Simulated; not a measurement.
# H4Hf2Pr3O9Co3, PBE: a self-consistent calculation at fixed positions

Program: an electronic-structure code (development build), plane waves with its own PAW datasets. The cell is a stack of two films. It was generated, and needn't be a real material.

## Input

Lengths are in Å, energies in eV and positions fractional. Keys for the starting density, mixing and convergence are left out.

```yaml
crystal:
  lattice:
    - [4.332408, -0.105688, 0.087994]
    - [-0.085861, 3.514143, 0.044269]
    - [0.295071, 0.182726, 13.80826]
  atoms:
    - { symbol: H, position: [0.708327, 0.114573, 0.068861] }
    - { symbol: H, position: [0.233644, 0.711728, 0.147732] }
    - { symbol: H, position: [0.240335, 0.175026, 0.056636] }
    - { symbol: H, position: [0.742337, 0.715231, 0.166525] }
    - { symbol: Hf, position: [0.533989, 0.537587, 0.051798] }
    - { symbol: Hf, position: [0.064554, 0.222075, 0.178946] }
    - { symbol: Pr, position: [0.099122, 0.155352, 0.43012] }
    - { symbol: Pr, position: [0.138069, 0.105967, 0.674941] }
    - { symbol: Pr, position: [0.128009, 0.076054, 0.920068] }
    - { symbol: O, position: [0.656711, 0.644732, 0.433728] }
    - { symbol: O, position: [0.641287, 0.569275, 0.661539] }
    - { symbol: O, position: [0.59416, 0.617052, 0.917846] }
    - { symbol: O, position: [0.06727, 0.637922, 0.303788] }
    - { symbol: O, position: [0.126687, 0.60532, 0.560639] }
    - { symbol: O, position: [0.12151, 0.63924, 0.797886] }
    - { symbol: O, position: [0.604326, 0.096383, 0.314265] }
    - { symbol: O, position: [0.613384, 0.099303, 0.556907] }
    - { symbol: O, position: [0.625262, 0.0962, 0.79611] }
    - { symbol: Co, position: [0.651878, 0.63996, 0.312478] }
    - { symbol: Co, position: [0.604237, 0.620543, 0.5525] }
    - { symbol: Co, position: [0.621457, 0.592447, 0.781429] }
kpoints:
  mp_grid: { grid: [4, 5, 2], shift: [0.0, 0.0, 0.0] }
magnetization:
  spin_polarized: false
scf:
  occupations: { method: fermi_dirac }
  lower_state_search: "off"
hamiltonian:
  pseudopotentials: { kind: paw }
  xc: pbe
basis:
  ecutwfc: 420
```

## Result

- Free energy: -72795.9442 eV per cell, -3466.4735 eV per atom (its zero depends on the PAW datasets)
- Energy extrapolated to zero smearing: -72795.2342 eV per cell
- Valence electrons: 200
- k-points at the start of the run: 22
- Spin: not polarised

Electrons near each atom are the smooth valence density's integral over a sphere (radii in Å: H 0.66, Hf 1.40, Pr 1.40, O 0.95, Co 1.39). The spheres may overlap, only waves up to 11 Å⁻¹ are summed, and the values aren't ionic charges.

| Atom | Electrons |
|---|---|
| H 1 | 0.76 |
| H 2 | 0.77 |
| H 3 | 0.85 |
| H 4 | 0.69 |
| Hf 5 | 24.84 |
| Hf 6 | 24.04 |
| Pr 7 | 10.45 |
| Pr 8 | 10.54 |
| Pr 9 | 10.56 |
| O 10 | 5.96 |
| O 11 | 6.11 |
| O 12 | 5.80 |
| O 13 | 5.72 |
| O 14 | 5.70 |
| O 15 | 5.69 |
| O 16 | 5.83 |
| O 17 | 5.85 |
| O 18 | 5.80 |
| Co 19 | 18.99 |
| Co 20 | 20.24 |
| Co 21 | 18.84 |

Long-wave Fourier components of the smooth valence density, as its integral over the cell times exp(-iG·r), in electrons:

| h k l | d, Å | Re | Im |
|---|---|---|---|
| 0 0 1 | 13.796 | -2.25 | -5.18 |
| 0 0 2 | 6.898 | -7.52 | -9.33 |
| 0 0 3 | 4.599 | -5.32 | -2.06 |
| 1 0 0 | 4.326 | -23.9 | 21.6 |
| 1 0 1 | 4.179 | -5.00 | -28.7 |
| 1 0 -1 | 4.078 | 1.79 | 4.19 |
| 1 0 2 | 3.737 | -30.5 | -5.42 |
| 1 0 -2 | 3.596 | -10.2 | -0.03 |
| 0 1 0 | 3.510 | -38.2 | 11.0 |
| 0 0 4 | 3.449 | 6.21 | -32.2 |
| 0 1 1 | 3.424 | -18.5 | -14.2 |
| 0 1 -1 | 3.380 | 9.84 | -11.2 |
| 1 0 3 | 3.220 | -18.3 | 21.5 |
| 0 1 2 | 3.163 | -23.4 | 12.6 |

This state isn't known to be the ground state.
